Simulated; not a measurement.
# AgH8C2, r2SCAN: a self-consistent calculation at fixed positions

Program: an electronic-structure code (development build), plane waves with its own PAW datasets. The system is an isolated atom, molecule or cluster in a periodic box.

## Input

Lengths are in Å, energies in eV and positions fractional. Keys for the starting density, mixing and convergence are left out.

```yaml
crystal:
  lattice:
    - [14.215222, 0.0, 0.0]
    - [0.0, 15.179354, 0.0]
    - [0.0, 0.0, 14.374715]
  atoms:
    - { symbol: Ag, position: [0.444096782, 0.527253251, 0.51960457] }
    - { symbol: H, position: [0.384315252, 0.602608302, 0.453662118] }
    - { symbol: H, position: [0.388402642, 0.504448583, 0.619948862] }
    - { symbol: C, position: [0.575503358, 0.578353373, 0.546525074] }
    - { symbol: H, position: [0.60979658, 0.591872483, 0.48715518] }
    - { symbol: H, position: [0.565116317, 0.640094913, 0.588478653] }
    - { symbol: H, position: [0.615684748, 0.533092695, 0.591263799] }
    - { symbol: C, position: [0.463669735, 0.415705911, 0.449134452] }
    - { symbol: H, position: [0.433393705, 0.420861755, 0.380051138] }
    - { symbol: H, position: [0.535661807, 0.402671032, 0.436437358] }
    - { symbol: H, position: [0.433600843, 0.359905087, 0.485762699] }
kpoints:
  mp_grid: { grid: [1, 1, 1], shift: [0.0, 0.0, 0.0] }
magnetization:
  spin_polarized: false
scf:
  occupations: { method: fermi_dirac }
  lower_state_search: "off"
hamiltonian:
  pseudopotentials: { kind: paw }
  xc: r2scan
total_charge: -1
basis:
  ecutwfc: 500
```

## Result

- Free energy: -8231.3547 eV per cell, -748.3050 eV per atom (its zero depends on the PAW datasets)
- Energy extrapolated to zero smearing: -8231.1890 eV per cell
- Valence electrons: 36
- k-points at the start of the run: 1
- Spin: not polarised

Electrons near each atom are the smooth valence density's integral over a sphere (radii in Å: Ag 1.40, H 0.66, C 1.06). The spheres may overlap, only waves up to 11 Å⁻¹ are summed, and the values aren't ionic charges.

| Atom | Electrons |
|---|---|
| Ag 1 | 18.52 |
| H 2 | 0.63 |
| H 3 | 0.63 |
| C 4 | 4.44 |
| H 5 | 1.00 |
| H 6 | 0.84 |
| H 7 | 0.87 |
| C 8 | 4.48 |
| H 9 | 0.88 |
| H 10 | 0.92 |
| H 11 | 0.88 |

Long-wave Fourier components of the smooth valence density, as its integral over the cell times exp(-iG·r), in electrons:

| h k l | d, Å | Re | Im |
|---|---|---|---|
| 0 1 0 | 15.179 | -32.4 | 3.59 |
| 0 0 1 | 14.375 | -33.6 | 2.53 |
| 1 0 0 | 14.215 | -32.0 | -6.09 |
| 0 1 1 | 10.437 | 27.9 | -6.06 |
| 0 1 -1 | 10.437 | 32.7 | -0.91 |
| 1 1 0 | 10.376 | 28.1 | 3.08 |
| 1 -1 0 | 10.376 | 29.7 | 8.68 |
| 1 0 1 | 10.108 | 29.5 | 3.70 |
| 1 0 -1 | 10.108 | 30.4 | 7.73 |
| 1 1 1 | 8.413 | -24.1 | -0.92 |
| 1 1 -1 | 8.413 | -28.8 | -4.62 |
| 1 -1 1 | 8.413 | -29.8 | -5.97 |
| 1 -1 -1 | 8.413 | -25.8 | -10.6 |
| 0 2 0 | 7.590 | 23.7 | -6.57 |

This state isn't known to be the ground state.
